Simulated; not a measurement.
# Ba2H, PBE: a self-consistent calculation at fixed positions

Program: an electronic-structure code (development build), plane waves with its own PAW datasets. The cell is a crystal's, with a point defect. It was generated, and needn't be a real material.

## Input

Lengths are in Å, energies in eV and positions fractional. Keys for the starting density, mixing and convergence are left out.

```yaml
crystal:
  lattice:
    - [4.147655, -0.003352, 0.040513]
    - [-2.07673, 3.477756, -0.009991]
    - [0.070675, -2.29727, 6.820486]
  atoms:
    - { symbol: Ba, position: [0.22879, 0.488505, 0.723255] }
    - { symbol: Ba, position: [0.737076, 0.49913, 0.28191] }
    - { symbol: H, position: [0.028479, 0.996149, 0.999952] }
kpoints:
  mp_grid: { grid: [5, 6, 3], shift: [0.0, 0.5, 0.5] }
magnetization:
  spin_polarized: false
scf:
  occupations: { method: fermi_dirac }
  lower_state_search: "off"
hamiltonian:
  pseudopotentials: { kind: paw }
  xc: pbe
basis:
  ecutwfc: 420
```

## Result

- Free energy: -11914.8984 eV per cell, -3971.6328 eV per atom (its zero depends on the PAW datasets)
- Energy extrapolated to zero smearing: -11914.8353 eV per cell
- Valence electrons: 21
- k-points at the start of the run: 45
- Spin: not polarised

Electrons near each atom are the smooth valence density's integral over a sphere (radii in Å: Ba 1.40, H 0.66). The spheres may overlap, only waves up to 11 Å⁻¹ are summed, and the values aren't ionic charges.

| Atom | Electrons |
|---|---|
| Ba 1 | 7.40 |
| Ba 2 | 7.40 |
| H 3 | 0.58 |

Long-wave Fourier components of the smooth valence density, as its integral over the cell times exp(-iG·r), in electrons:

| h k l | d, Å | Re | Im |
|---|---|---|---|
| 0 0 1 | 6.826 | -1.94 | 0.05 |
| 1 0 0 | 3.518 | 1.01 | -0.13 |
| 1 -1 0 | 3.503 | 0.84 | -0.17 |
| 0 1 -1 | 3.424 | 2.04 | 0.09 |
| 0 0 2 | 3.413 | -6.95 | 0.26 |
| 1 -1 1 | 3.381 | -7.23 | -0.60 |
| 1 0 -1 | 3.341 | -7.06 | -1.14 |
| 0 1 0 | 3.297 | -7.02 | -0.29 |
| 1 0 1 | 2.950 | 7.23 | 0.44 |
| 1 -1 -1 | 2.906 | 7.07 | 0.37 |
| 0 1 -2 | 2.868 | 6.72 | 0.44 |
| 1 -1 2 | 2.708 | 2.54 | -0.08 |
| 1 0 -2 | 2.660 | 2.34 | 0.11 |
| 0 1 1 | 2.658 | 1.72 | 0.04 |

This state isn't known to be the ground state.
